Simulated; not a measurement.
# NbI6Li2, r2SCAN: a self-consistent calculation at fixed positions

Program: an electronic-structure code (development build), plane waves with its own PAW datasets. The cell is a known structure type with other elements put in, at an estimated volume. It was generated, and needn't be a real material.

## Input

Lengths are in Å, energies in eV and positions fractional. Keys for the starting density, mixing and convergence are left out.

```yaml
crystal:
  lattice:
    - [3.556229, 6.159568, 0.0]
    - [-3.556229, 6.159568, 0.0]
    - [0.0, 0.0, 6.61636]
  atoms:
    - { symbol: Nb, position: [0.0, 0.0, 0.0] }
    - { symbol: I, position: [0.329, 0.671, 0.259] }
    - { symbol: I, position: [0.0, 0.329, 0.259] }
    - { symbol: I, position: [0.671, 0.0, 0.259] }
    - { symbol: I, position: [0.0, 0.671, 0.741] }
    - { symbol: I, position: [0.671, 0.329, 0.741] }
    - { symbol: I, position: [0.329, 0.0, 0.741] }
    - { symbol: Li, position: [0.3333, 0.3334, 0.5] }
    - { symbol: Li, position: [0.6667, 0.6666, 0.5] }
kpoints:
  mp_grid: { grid: [3, 3, 3], shift: [0.0, 0.0, 0.5] }
magnetization:
  spin_polarized: false
scf:
  occupations: { method: fermi_dirac }
  lower_state_search: "off"
hamiltonian:
  pseudopotentials: { kind: paw }
  xc: r2scan
basis:
  ecutwfc: 500
```

## Result

- Free energy: -50149.2794 eV per cell, -5572.1422 eV per atom (its zero depends on the PAW datasets)
- Energy extrapolated to zero smearing: -50149.1712 eV per cell
- Valence electrons: 121
- k-points at the start of the run: 10
- Spin: not polarised

Electrons near each atom are the smooth valence density's integral over a sphere (radii in Å: Nb 1.40, I 1.40, Li 1.40). The spheres may overlap, only waves up to 11 Å⁻¹ are summed, and the values aren't ionic charges.

| Atom | Electrons |
|---|---|
| Nb 1 | 10.90 |
| I 2 | 15.12 |
| I 3 | 15.12 |
| I 4 | 15.12 |
| I 5 | 15.12 |
| I 6 | 15.12 |
| I 7 | 15.12 |
| Li 8 | 2.59 |
| Li 9 | 2.59 |

Long-wave Fourier components of the smooth valence density, as its integral over the cell times exp(-iG·r), in electrons:

| h k l | d, Å | Re | Im |
|---|---|---|---|
| 0 0 1 | 6.616 | 0.88 | 0.00 |
| 0 1 0 | 6.160 | 9.62 | 0.00 |
| 1 0 0 | 6.160 | 9.63 | 0.00 |
| 1 1 0 | 6.160 | 9.63 | 0.00 |
| 0 1 1 | 4.508 | 11.2 | 0.00 |
| 0 1 -1 | 4.508 | 11.2 | 0.00 |
| 1 0 1 | 4.508 | 11.2 | 0.00 |
| 1 0 -1 | 4.508 | 11.2 | 0.00 |
| 1 1 1 | 4.508 | 11.2 | 0.00 |
| 1 1 -1 | 4.508 | 11.2 | 0.00 |
| 1 2 0 | 3.556 | -22.8 | 0.00 |
| 1 -1 0 | 3.556 | -22.8 | 0.00 |
| 2 1 0 | 3.556 | -22.8 | 0.00 |
| 0 0 2 | 3.308 | -54.2 | 0.00 |

This state isn't known to be the ground state.
